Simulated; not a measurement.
# Ca2Au3Ge4, PBE: a self-consistent calculation at fixed positions

Program: an electronic-structure code (development build), plane waves with its own PAW datasets. The cell is a crystal's, with a point defect. It was generated, and needn't be a real material.

## Input

Lengths are in Å, energies in eV and positions fractional. Keys for the starting density, mixing and convergence are left out.

```yaml
crystal:
  lattice:
    - [-2.181522, 2.181123, 5.051291]
    - [4.378817, 0.010109, 0.002453]
    - [2.201739, 6.571594, -5.054759]
  atoms:
    - { symbol: Ca, position: [0.989445, 0.002639, 0.004558] }
    - { symbol: Ca, position: [0.50076, 0.988281, 0.505395] }
    - { symbol: Au, position: [0.116498, 0.262032, 0.615312] }
    - { symbol: Au, position: [0.628849, 0.23868, 0.132316] }
    - { symbol: Au, position: [0.880255, 0.74357, 0.368632] }
    - { symbol: Ge, position: [0.057818, 0.377561, 0.308684] }
    - { symbol: Ge, position: [0.565529, 0.377998, 0.811545] }
    - { symbol: Ge, position: [0.427271, 0.620473, 0.183568] }
    - { symbol: Ge, position: [0.927676, 0.616011, 0.692959] }
kpoints:
  mp_grid: { grid: [4, 5, 3], shift: [0.5, 0.5, 0.5] }
magnetization:
  spin_polarized: false
scf:
  occupations: { method: fermi_dirac, width: 0.0122 }
  lower_state_search: "off"
hamiltonian:
  pseudopotentials: { kind: paw }
  xc: pbe
basis:
  ecutwfc: 420
```

## Result

- Free energy: -60264.9381 eV per cell, -6696.1042 eV per atom (its zero depends on the PAW datasets)
- Energy extrapolated to zero smearing: -60264.9375 eV per cell
- Valence electrons: 133
- k-points at the start of the run: 30
- Spin: not polarised

Electrons near each atom are the smooth valence density's integral over a sphere (radii in Å: Ca 1.40, Au 1.40, Ge 1.40). The spheres may overlap, only waves up to 11 Å⁻¹ are summed, and the values aren't ionic charges.

| Atom | Electrons |
|---|---|
| Ca 1 | 8.43 |
| Ca 2 | 8.43 |
| Au 3 | 18.03 |
| Au 4 | 18.06 |
| Au 5 | 18.06 |
| Ge 6 | 13.34 |
| Ge 7 | 12.90 |
| Ge 8 | 13.05 |
| Ge 9 | 13.03 |

Long-wave Fourier components of the smooth valence density, as its integral over the cell times exp(-iG·r), in electrons:

| h k l | d, Å | Re | Im |
|---|---|---|---|
| 0 0 1 | 8.034 | -12.3 | -14.0 |
| 1 0 0 | 5.337 | 12.8 | 13.0 |
| 1 0 -1 | 5.053 | -30.1 | 1.95 |
| 0 1 0 | 4.019 | -19.4 | -14.3 |
| 0 0 2 | 4.017 | -19.1 | -15.4 |
| 1 -1 -1 | 4.016 | -16.2 | -14.4 |
| 1 0 1 | 4.015 | -18.9 | 12.9 |
| 0 1 1 | 3.852 | 10.5 | -10.0 |
| 1 -1 0 | 3.837 | 6.09 | -7.39 |
| 1 0 -2 | 3.671 | 9.32 | -12.8 |
| 1 -1 -2 | 3.389 | -10.9 | -5.83 |
| 0 1 -1 | 3.383 | -7.15 | -6.71 |
| 0 1 2 | 3.103 | 14.6 | -1.26 |
| 1 -1 1 | 3.088 | 14.8 | 0.54 |

This state isn't known to be the ground state.
